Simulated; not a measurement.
# La6Sb2O6, r2SCAN: a self-consistent calculation at fixed positions

Program: an electronic-structure code (development build), plane waves with its own PAW datasets. The cell is a known structure type with other elements put in, at an estimated volume, with no exact symmetry. It was generated, and needn't be a real material.

## Input

Lengths are in Å, energies in eV and positions fractional. Keys for the starting density, mixing and convergence are left out.

```yaml
crystal:
  lattice:
    - [0.00169216, 4.19800648, 0.08073948]
    - [7.02828374, -2.09614677, 0.0192218]
    - [-1.13640373, 1.88532921, -10.96537172]
  atoms:
    - { symbol: La, position: [0.616447, 0.790364, 0.557902] }
    - { symbol: La, position: [0.395714, 0.210011, 0.437539] }
    - { symbol: La, position: [0.611224, 0.358759, 0.102187] }
    - { symbol: La, position: [0.350747, 0.654631, 0.899602] }
    - { symbol: La, position: [0.162505, 0.095591, 0.792411] }
    - { symbol: La, position: [0.855272, 0.897137, 0.20752] }
    - { symbol: Sb, position: [0.114849, 0.563518, 0.323541] }
    - { symbol: Sb, position: [0.861572, 0.443108, 0.683168] }
    - { symbol: O, position: [0.189212, 0.964638, 0.582023] }
    - { symbol: O, position: [0.833441, 0.031035, 0.413632] }
    - { symbol: O, position: [0.431718, 0.087199, 0.204877] }
    - { symbol: O, position: [0.559258, 0.917654, 0.802056] }
    - { symbol: O, position: [0.165159, 0.313168, 0.994374] }
    - { symbol: O, position: [0.841839, 0.69867, 0.017933] }
kpoints:
  mp_grid: { grid: [5, 3, 2], shift: [0.0, 0.5, 0.5] }
magnetization:
  spin_polarized: false
scf:
  occupations: { method: fermi_dirac, width: 0.0149 }
  lower_state_search: "off"
hamiltonian:
  pseudopotentials: { kind: paw }
  xc: r2scan
basis:
  ecutwfc: 500
```

## Result

- Free energy: -54024.8437 eV per cell, -3858.9174 eV per atom (its zero depends on the PAW datasets)
- Energy extrapolated to zero smearing: -54024.8437 eV per cell
- Valence electrons: 132
- k-points at the start of the run: 15
- Spin: not polarised

Electrons near each atom are the smooth valence density's integral over a sphere (radii in Å: La 1.40, Sb 1.40, O 0.95). The spheres may overlap, only waves up to 11 Å⁻¹ are summed, and the values aren't ionic charges.

| Atom | Electrons |
|---|---|
| La 1 | 8.13 |
| La 2 | 8.12 |
| La 3 | 8.22 |
| La 4 | 8.22 |
| La 5 | 8.15 |
| La 6 | 8.20 |
| Sb 7 | 13.23 |
| Sb 8 | 13.21 |
| O 9 | 5.70 |
| O 10 | 5.71 |
| O 11 | 5.68 |
| O 12 | 5.70 |
| O 13 | 5.66 |
| O 14 | 5.67 |

Long-wave Fourier components of the smooth valence density, as its integral over the cell times exp(-iG·r), in electrons:

| h k l | d, Å | Re | Im |
|---|---|---|---|
| 0 0 1 | 10.990 | -4.47 | -0.80 |
| 0 1 0 | 6.986 | 0.03 | 1.43 |
| 0 1 -1 | 6.217 | -7.10 | -0.10 |
| 0 1 1 | 5.619 | -9.95 | 0.08 |
| 0 0 2 | 5.495 | -6.45 | 0.63 |
| 0 1 -2 | 4.573 | 2.32 | -0.27 |
| 0 1 2 | 4.103 | -4.98 | 1.48 |
| 1 0 0 | 3.998 | 5.57 | -0.56 |
| 1 -1 0 | 3.960 | -3.36 | -3.68 |
| 1 -1 1 | 3.953 | 5.17 | -0.99 |
| 1 0 1 | 3.902 | -5.38 | -2.45 |
| 0 0 3 | 3.663 | 6.39 | -2.03 |
| 1 0 -1 | 3.628 | -2.69 | 0.12 |
| 1 -1 -1 | 3.533 | 9.16 | 2.35 |

This state isn't known to be the ground state.
